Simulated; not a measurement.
# GeP, r2SCAN: a self-consistent calculation at fixed positions

Program: an electronic-structure code (development build), plane waves with its own PAW datasets. The cell is a known structure type with other elements put in, then strained and with its atoms displaced. It was generated, and needn't be a real material.

## Input

Lengths are in Å, energies in eV and positions fractional. Keys for the starting density, mixing and convergence are left out.

```yaml
crystal:
  lattice:
    - [0.090367, 3.591353, -0.034198]
    - [3.526401, 0.090367, -0.016494]
    - [1.821221, 1.867475, -2.758169]
  atoms:
    - { symbol: Ge, position: [0.936488, 0.001547, 0.953601] }
    - { symbol: P, position: [0.399123, 0.393369, 0.161978] }
kpoints:
  mp_grid: { grid: [6, 6, 7], shift: [0.5, 0.0, 0.5] }
magnetization:
  spin_polarized: false
scf:
  occupations: { method: fermi_dirac }
  lower_state_search: "off"
hamiltonian:
  pseudopotentials: { kind: paw }
  xc: r2scan
basis:
  ecutwfc: 500
```

## Result

- Free energy: -5061.5834 eV per cell, -2530.7917 eV per atom (its zero depends on the PAW datasets)
- Energy extrapolated to zero smearing: -5061.5772 eV per cell
- Valence electrons: 19
- k-points at the start of the run: 126
- Spin: not polarised

Electrons near each atom are the smooth valence density's integral over a sphere (radii in Å: Ge 1.40, P 1.39). The spheres may overlap, only waves up to 11 Å⁻¹ are summed, and the values aren't ionic charges.

| Atom | Electrons |
|---|---|
| Ge 1 | 13.23 |
| P 2 | 4.77 |

Long-wave Fourier components of the smooth valence density, as the integral over the cell of the density times exp(-iG·r), in electrons:

| h k l | d, Å | Re | Im |
|---|---|---|---|
| 1 0 1 | 3.025 | 5.82 | 6.82 |
| 1 0 0 | 2.973 | 7.43 | 2.69 |
| 0 1 1 | 2.973 | 7.58 | 3.26 |
| 0 1 0 | 2.949 | 8.21 | -1.15 |
| 0 0 1 | 2.732 | 9.51 | 1.37 |
| 1 1 1 | 2.580 | 7.99 | 5.88 |
| 1 -1 0 | 2.452 | 8.83 | 3.34 |
| 1 1 2 | 1.895 | 4.01 | 5.66 |
| 1 1 0 | 1.857 | 6.35 | 2.69 |
| 1 -1 1 | 1.831 | 5.17 | 4.31 |
| 1 -1 -1 | 1.819 | 6.66 | 0.81 |
| 2 0 1 | 1.794 | 3.10 | 5.91 |
| 0 2 1 | 1.762 | 6.28 | 1.75 |
| 1 0 2 | 1.637 | 3.42 | 4.96 |

This state isn't known to be the ground state.
